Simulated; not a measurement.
# Hg2Y2Tl2, r2SCAN: a self-consistent calculation at fixed positions

Program: an electronic-structure code (development build), plane waves with its own PAW datasets. The cell is a known structure type with other elements put in, at an estimated volume. It was generated, and needn't be a real material.

## Input

Lengths are in Å, energies in eV and positions fractional. Keys for the starting density, mixing and convergence are left out.

```yaml
crystal:
  lattice:
    - [4.709854, 0.0, 0.0]
    - [-2.354927, 4.078858, 0.0]
    - [0.0, 0.0, 9.416802]
  atoms:
    - { symbol: Hg, position: [0.3333, 0.6667, 0.25] }
    - { symbol: Hg, position: [0.6666, 0.3333, 0.75] }
    - { symbol: "Y", position: [0.0, 0.0, 0.0] }
    - { symbol: "Y", position: [0.0, 0.0, 0.5] }
    - { symbol: Tl, position: [0.3333, 0.6667, 0.75] }
    - { symbol: Tl, position: [0.6666, 0.3333, 0.25] }
kpoints:
  mp_grid: { grid: [5, 5, 2], shift: [0.0, 0.0, 0.0] }
magnetization:
  spin_polarized: false
scf:
  occupations: { method: fermi_dirac, width: 0.1491 }
  lower_state_search: "off"
hamiltonian:
  pseudopotentials: { kind: paw }
  xc: r2scan
basis:
  ecutwfc: 500
```

## Result

- Free energy: -58293.0051 eV per cell, -9715.5009 eV per atom (its zero depends on the PAW datasets)
- Energy extrapolated to zero smearing: -58292.8262 eV per cell
- Valence electrons: 88
- k-points at the start of the run: 18
- Spin: not polarised

Electrons near each atom are the smooth valence density's integral over a sphere (radii in Å: Hg 1.40, Y 1.40, Tl 1.40). The spheres may overlap, only waves up to 11 Å⁻¹ are summed, and the values aren't ionic charges.

| Atom | Electrons |
|---|---|
| Hg 1 | 18.72 |
| Hg 2 | 18.72 |
| Y 3 | 8.59 |
| Y 4 | 8.59 |
| Tl 5 | 11.46 |
| Tl 6 | 11.46 |

Long-wave Fourier components of the smooth valence density, as its integral over the cell times exp(-iG·r), in electrons:

| h k l | d, Å | Re | Im |
|---|---|---|---|
| 0 0 2 | 4.708 | -37.1 | 0.00 |
| 0 1 0 | 4.079 | -10.8 | 0.00 |
| 1 0 0 | 4.079 | -10.8 | -0.01 |
| 1 -1 0 | 4.079 | -10.8 | -0.01 |
| 0 1 1 | 3.743 | 10.6 | 0.00 |
| 0 1 -1 | 3.743 | -10.6 | 0.00 |
| 1 0 1 | 3.743 | -10.6 | 0.00 |
| 1 0 -1 | 3.743 | 10.6 | 0.00 |
| 1 -1 1 | 3.743 | 10.6 | 0.00 |
| 1 -1 -1 | 3.743 | -10.6 | 0.00 |
| 0 1 2 | 3.083 | 30.4 | 0.00 |
| 0 1 -2 | 3.083 | 30.4 | 0.00 |
| 1 0 2 | 3.083 | 30.4 | 0.01 |
| 1 0 -2 | 3.083 | 30.4 | 0.01 |

This state isn't known to be the ground state.
